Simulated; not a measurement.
# Ca2Ni2Ge2H2, PBE: a self-consistent calculation at fixed positions

Program: an electronic-structure code (development build), plane waves with its own PAW datasets. The cell matches entry 4118243 of the Crystallography Open Database, at 0.974 times its volume per atom.

## Input

Lengths are in Å, energies in eV and positions fractional. Keys for the starting density, mixing and convergence are left out.

```yaml
crystal:
  lattice:
    - [3.964025, 0.0, 0.0]
    - [0.0, 3.964025, 0.0]
    - [0.0, 0.0, 7.690833]
  atoms:
    - { symbol: Ca, position: [0.25, 0.25, 0.15473] }
    - { symbol: Ca, position: [0.75, 0.75, 0.84527] }
    - { symbol: Ni, position: [0.75, 0.25, 0.5], spin: 2, spin_axis: [0.8556, -0.31773, 0.40866] }
    - { symbol: Ni, position: [0.25, 0.75, 0.5], spin: 2, spin_axis: [0.82173, -0.55293, -0.13795] }
    - { symbol: Ge, position: [0.25, 0.25, 0.65441] }
    - { symbol: Ge, position: [0.75, 0.75, 0.34559] }
    - { symbol: H, position: [0.75, 0.25, 0.0] }
    - { symbol: H, position: [0.25, 0.75, 0.0] }
kpoints:
  mp_grid: { grid: [5, 5, 3], shift: [0.5, 0.5, 0.5] }
magnetization:
  noncollinear: true
  spin_orbit: false
scf:
  occupations: { method: fermi_dirac, width: 0.0236 }
hamiltonian:
  pseudopotentials: { kind: paw }
  xc: pbe
basis:
  ecutwfc: 420
```

## Result

- Free energy: -23938.9955 eV per cell, -2992.3744 eV per atom (its zero depends on the PAW datasets)
- Energy extrapolated to zero smearing: -23938.9926 eV per cell
- Valence electrons: 86
- k-points at the start of the run: 12
- Spin: spinor wavefunctions, with every site's spin moment under 0.01 μB

Electrons near each atom are the smooth valence density's integral over a sphere (radii in Å: Ca 1.40, Ni 1.38, Ge 1.40, H 0.66). The spheres may overlap, only waves up to 11 Å⁻¹ are summed, and the values aren't ionic charges.

| Atom | Electrons |
|---|---|
| Ca 1 | 8.48 |
| Ca 2 | 8.48 |
| Ni 3 | 17.89 |
| Ni 4 | 17.89 |
| Ge 5 | 13.26 |
| Ge 6 | 13.26 |
| H 7 | 0.66 |
| H 8 | 0.66 |

Long-wave Fourier components of the smooth valence density, as its integral over the cell times exp(-iG·r), in electrons:

| h k l | d, Å | Re | Im |
|---|---|---|---|
| 0 0 1 | 7.691 | -37.1 | 0.00 |
| 0 0 2 | 3.845 | 19.0 | 0.00 |
| 0 1 1 | 3.523 | 6.89 | 0.00 |
| 0 1 -1 | 3.523 | -6.89 | 0.00 |
| 1 0 1 | 3.523 | 6.89 | 0.00 |
| 1 0 -1 | 3.523 | -6.89 | 0.00 |
| 1 1 0 | 2.803 | -1.33 | 0.00 |
| 1 -1 0 | 2.803 | 1.33 | 0.00 |
| 0 1 2 | 2.760 | -26.8 | 0.00 |
| 0 1 -2 | 2.760 | 26.8 | 0.00 |
| 1 0 2 | 2.760 | -26.8 | 0.00 |
| 1 0 -2 | 2.760 | 26.8 | 0.00 |
| 1 1 1 | 2.634 | -19.5 | 0.00 |
| 1 1 -1 | 2.634 | -19.5 | 0.00 |

This state isn't known to be the ground state.
